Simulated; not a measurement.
# Bi2Ag2K3, a composed functional: a self-consistent calculation at fixed positions

Program: an electronic-structure code (development build), plane waves with its own PAW datasets. The cell is a crystal's, with a point defect. It was generated, and needn't be a real material.

## Input

Lengths are in Å, energies in eV and positions fractional. Keys for the starting density, mixing and convergence are left out.

```yaml
crystal:
  lattice:
    - [5.157001, 4.279802, -0.088953]
    - [5.244167, -4.389643, -0.156541]
    - [0.147157, -0.051054, -6.504474]
  atoms:
    - { symbol: Bi, position: [0.213049, 0.794906, 0.743332] }
    - { symbol: Bi, position: [0.776972, 0.239207, 0.254262] }
    - { symbol: Ag, position: [0.513329, 0.490281, 0.992464] }
    - { symbol: Ag, position: [0.48732, 0.512249, 0.495587] }
    - { symbol: K, position: [0.695016, 0.978466, 0.735494] }
    - { symbol: K, position: [0.961953, 0.653829, 0.237716] }
    - { symbol: K, position: [0.019669, 0.321633, 0.80042] }
kpoints:
  mp_grid: { grid: [3, 3, 3], shift: [0.0, 0.0, 0.0] }
magnetization:
  spin_polarized: false
scf:
  occupations: { method: gaussian, width: 0.0388 }
  lower_state_search: "off"
hamiltonian:
  pseudopotentials: { kind: paw }
  xc:
    exchange: { pbe: { weight: 1.0, kappa: 1.12, mu: 0.1612 } }
    correlation: lyp
basis:
  ecutwfc: 420
```

## Result

- Free energy: -44231.9990 eV per cell, -6318.8570 eV per atom (its zero depends on the PAW datasets)
- Energy extrapolated to zero smearing: -44231.9947 eV per cell
- Valence electrons: 95
- k-points at the start of the run: 14
- Spin: not polarised

Electrons near each atom are the smooth valence density's integral over a sphere (radii in Å: Bi 1.40, Ag 1.40, K 1.40). The spheres may overlap, only waves up to 11 Å⁻¹ are summed, and the values aren't ionic charges.

| Atom | Electrons |
|---|---|
| Bi 1 | 12.86 |
| Bi 2 | 12.90 |
| Ag 3 | 17.96 |
| Ag 4 | 17.93 |
| K 5 | 7.82 |
| K 6 | 7.83 |
| K 7 | 7.83 |

Long-wave Fourier components of the smooth valence density, as its integral over the cell times exp(-iG·r), in electrons:

| h k l | d, Å | Re | Im |
|---|---|---|---|
| 0 1 0 | 6.723 | -30.3 | 0.24 |
| 1 0 0 | 6.591 | -17.0 | 8.22 |
| 0 0 1 | 6.499 | 1.35 | 7.52 |
| 1 1 0 | 5.196 | 44.3 | 2.83 |
| 0 1 1 | 4.772 | -13.9 | 5.87 |
| 1 0 1 | 4.669 | 20.8 | 0.04 |
| 1 0 -1 | 4.587 | -15.3 | 4.06 |
| 0 1 -1 | 4.579 | 9.64 | -13.4 |
| 1 -1 0 | 4.334 | 4.72 | 3.72 |
| 1 1 1 | 4.152 | 1.18 | -3.31 |
| 1 1 -1 | 3.970 | -4.82 | -1.07 |
| 1 -1 -1 | 3.631 | 9.26 | -3.71 |
| 1 -1 1 | 3.581 | -9.27 | -2.99 |
| 0 2 0 | 3.361 | 10.7 | 3.76 |

This state isn't known to be the ground state.
